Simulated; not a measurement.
# O4Ag2Ga2, a composed functional: a self-consistent calculation at fixed positions

Program: an electronic-structure code (development build), plane waves with its own PAW datasets. The cell is strained, with displaced atoms. It was generated, and needn't be a real material.

## Input

Lengths are in Å, energies in eV and positions fractional. Keys for the starting density, mixing and convergence are left out.

```yaml
crystal:
  lattice:
    - [3.013629, 0.000922, 0.003558]
    - [-1.506016, 2.672738, 0.005036]
    - [0.014522, 0.032117, 12.454686]
  atoms:
    - { symbol: O, position: [0.396089, 0.696668, 0.096582] }
    - { symbol: O, position: [0.686276, 0.269592, 0.59266] }
    - { symbol: O, position: [0.378346, 0.654199, 0.408205] }
    - { symbol: O, position: [0.590794, 0.212717, 0.936041] }
    - { symbol: Ag, position: [0.347234, 0.651869, 0.253202] }
    - { symbol: Ag, position: [0.568226, 0.336634, 0.752413] }
    - { symbol: Ga, position: [0.000676, 0.913458, 0.990972] }
    - { symbol: Ga, position: [0.913765, 0.969369, 0.506817] }
kpoints:
  mp_grid: { grid: [4, 4, 1], shift: [0, 0, 0] }
magnetization:
  spin_polarized: false
scf:
  occupations: { method: methfessel_paxton, width: 0.0147 }
hamiltonian:
  pseudopotentials: { kind: paw }
  xc: { preset: r2scan0, exx: 0.256 }
basis:
  ecutwfc: 500
```

## Result

The hybrid ran on the mesh above. Its free energy and density were then corrected to a 7×7×2 mesh, by adding the change that an r2SCAN run showed between the two meshes.

- Free energy: -25055.3335 eV per cell, -3131.9167 eV per atom (its zero depends on the PAW datasets)
- Valence electrons: 88
- k-points at the start of the run: 10
- Spin: not polarised

Electrons near each atom are the smooth valence density's integral over a sphere (radii in Å: O 0.95, Ag 1.40, Ga 1.40). The spheres may overlap, only waves up to 11 Å⁻¹ are summed, and the values aren't ionic charges.

| Atom | Electrons |
|---|---|
| O 1 | 5.73 |
| O 2 | 5.80 |
| O 3 | 5.75 |
| O 4 | 5.89 |
| Ag 5 | 18.41 |
| Ag 6 | 18.08 |
| Ga 7 | 13.08 |
| Ga 8 | 12.72 |

Long-wave Fourier components of the smooth valence density, as the integral over the cell of the density times exp(-iG·r), in electrons:

| h k l | d, Å | Re | Im |
|---|---|---|---|
| 0 0 1 | 12.454 | 0.32 | 0.13 |
| 0 0 2 | 6.227 | -0.60 | 0.18 |
| 0 0 3 | 4.152 | 2.47 | 2.72 |
| 0 0 4 | 3.114 | 33.9 | 0.25 |
| 0 1 0 | 2.673 | -0.37 | 4.58 |
| 1 0 0 | 2.626 | -12.7 | 0.45 |
| 1 -1 0 | 2.625 | 3.97 | 0.87 |
| 0 1 1 | 2.616 | 27.5 | 5.95 |
| 0 1 -1 | 2.611 | -25.2 | -1.09 |
| 1 0 1 | 2.572 | -20.6 | -6.60 |
| 1 -1 -1 | 2.568 | -29.0 | -12.3 |
| 1 -1 1 | 2.568 | 27.3 | -4.88 |
| 1 0 -1 | 2.567 | 18.8 | -2.99 |
| 0 0 5 | 2.491 | 1.61 | 6.96 |

This state isn't known to be the ground state.
